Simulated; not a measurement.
# I6Si2, PBEsol: a self-consistent calculation at fixed positions

Program: an electronic-structure code (development build), plane waves with its own PAW datasets. The cell is strained, with displaced atoms. It was generated, and needn't be a real material.

## Input

Lengths are in Å, energies in eV and positions fractional. Keys for the starting density, mixing and convergence are left out.

```yaml
crystal:
  lattice:
    - [6.785798, -0.147512, -0.178835]
    - [-3.520648, 6.181306, -0.086033]
    - [-3.620266, 1.900274, 7.312003]
  atoms:
    - { symbol: I, position: [0.772917, 0.929958, 0.213297] }
    - { symbol: I, position: [0.067962, 0.565665, 0.288319] }
    - { symbol: I, position: [0.429535, 0.265603, 0.231152] }
    - { symbol: I, position: [0.261567, 0.09975, 0.753969] }
    - { symbol: I, position: [0.936537, 0.469802, 0.70279] }
    - { symbol: I, position: [0.555467, 0.741669, 0.734854] }
    - { symbol: Si, position: [0.008599, 0.915861, 0.161712] }
    - { symbol: Si, position: [0.976549, 0.051301, 0.867861] }
kpoints:
  mp_grid: { grid: [3, 3, 3], shift: [0.5, 0.5, 0.5] }
magnetization:
  spin_polarized: false
scf:
  occupations: { method: fermi_dirac }
  lower_state_search: "off"
hamiltonian:
  pseudopotentials: { kind: paw }
  xc: pbesol
basis:
  ecutwfc: 420
```

## Result

- Free energy: -45834.5310 eV per cell, -5729.3164 eV per atom (its zero depends on the PAW datasets)
- Energy extrapolated to zero smearing: -45834.5305 eV per cell
- Valence electrons: 110
- k-points at the start of the run: 14
- Spin: not polarised

Electrons near each atom are the smooth valence density's integral over a sphere (radii in Å: I 1.40, Si 1.40). The spheres may overlap, only waves up to 11 Å⁻¹ are summed, and the values aren't ionic charges.

| Atom | Electrons |
|---|---|
| I 1 | 15.55 |
| I 2 | 15.11 |
| I 3 | 15.07 |
| I 4 | 15.15 |
| I 5 | 15.02 |
| I 6 | 15.07 |
| Si 7 | 4.62 |
| Si 8 | 3.43 |

Long-wave Fourier components of the smooth valence density, as its integral over the cell times exp(-iG·r), in electrons:

| h k l | d, Å | Re | Im |
|---|---|---|---|
| 0 0 1 | 7.264 | -0.09 | -0.02 |
| 0 1 0 | 5.962 | 0.01 | 1.31 |
| 1 -1 -1 | 5.846 | 13.7 | 2.18 |
| 1 0 0 | 5.514 | 5.99 | -1.51 |
| 1 0 -1 | 5.293 | -8.91 | 5.41 |
| 1 -1 0 | 5.240 | 4.34 | -2.40 |
| 0 1 1 | 5.190 | 8.59 | -3.40 |
| 0 1 -1 | 4.187 | 15.3 | -0.92 |
| 1 -1 -2 | 4.082 | -5.02 | 6.78 |
| 1 0 1 | 3.835 | 1.15 | -1.99 |
| 0 0 2 | 3.632 | -65.6 | -10.6 |
| 1 0 -2 | 3.618 | -8.59 | 0.18 |
| 1 -2 -1 | 3.556 | -26.3 | -1.69 |
| 1 -1 1 | 3.503 | 9.46 | -0.87 |

This state isn't known to be the ground state.
